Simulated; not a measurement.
# Bi3In3Ce3, a composed functional: a self-consistent calculation at fixed positions

Program: an electronic-structure code (development build), plane waves with its own PAW datasets. The cell is a known structure type with other elements put in, at an estimated volume. It was generated, and needn't be a real material.

## Input

Lengths are in Å, energies in eV and positions fractional. Keys for the starting density, mixing and convergence are left out.

```yaml
crystal:
  lattice:
    - [4.103904, 7.108168, 0.0]
    - [-4.103904, 7.108168, 0.0]
    - [0.0, 0.0, 4.300695]
  atoms:
    - { symbol: Bi, position: [0.3333, 0.3334, 0.0] }
    - { symbol: Bi, position: [0.6667, 0.6666, 0.0] }
    - { symbol: In, position: [0.245, 0.755, 0.0] }
    - { symbol: In, position: [0.755, 0.0, 0.0] }
    - { symbol: In, position: [0.0, 0.245, 0.0] }
    - { symbol: Ce, position: [0.585, 0.415, 0.5] }
    - { symbol: Ce, position: [0.415, 0.0, 0.5] }
    - { symbol: Ce, position: [0.0, 0.585, 0.5] }
    - { symbol: Bi, position: [0.0, 0.0, 0.5] }
kpoints:
  mp_grid: { grid: [3, 3, 4], shift: [0.0, 0.0, 0.0] }
magnetization:
  spin_polarized: false
scf:
  occupations: { method: gaussian, width: 0.0379 }
  lower_state_search: "off"
hamiltonian:
  pseudopotentials: { kind: paw }
  xc: { exchange: { b88: 0.25, slater: 0.75 }, correlation: pbesol }
basis:
  ecutwfc: 420
```

## Result

- Free energy: -71980.1431 eV per cell, -7997.7937 eV per atom (its zero depends on the PAW datasets)
- Energy extrapolated to zero smearing: -71980.1283 eV per cell
- Valence electrons: 120
- k-points at the start of the run: 12
- Spin: not polarised

Electrons near each atom are the smooth valence density's integral over a sphere (radii in Å: Bi 1.40, In 1.40, Ce 1.40). The spheres may overlap, only waves up to 11 Å⁻¹ are summed, and the values aren't ionic charges.

| Atom | Electrons |
|---|---|
| Bi 1 | 13.02 |
| Bi 2 | 13.02 |
| In 3 | 11.52 |
| In 4 | 11.52 |
| In 5 | 11.52 |
| Ce 6 | 9.29 |
| Ce 7 | 9.29 |
| Ce 8 | 9.29 |
| Bi 9 | 13.02 |

Long-wave Fourier components of the smooth valence density, as its integral over the cell times exp(-iG·r), in electrons:

| h k l | d, Å | Re | Im |
|---|---|---|---|
| 0 1 0 | 7.108 | 5.15 | 0.00 |
| 1 0 0 | 7.108 | 5.17 | 0.00 |
| 1 1 0 | 7.108 | 5.17 | 0.00 |
| 0 0 1 | 4.301 | 18.3 | 0.00 |
| 1 2 0 | 4.104 | 13.7 | 5.24 |
| 1 -1 0 | 4.104 | 13.7 | 5.24 |
| 2 1 0 | 4.104 | 13.7 | -5.24 |
| 0 1 1 | 3.680 | -5.39 | 0.00 |
| 0 1 -1 | 3.680 | -5.39 | 0.00 |
| 1 0 1 | 3.680 | -5.38 | 0.00 |
| 1 0 -1 | 3.680 | -5.38 | 0.00 |
| 1 1 1 | 3.680 | -5.38 | 0.00 |
| 1 1 -1 | 3.680 | -5.38 | 0.00 |
| 0 2 0 | 3.554 | 2.83 | 0.00 |

This state isn't known to be the ground state.
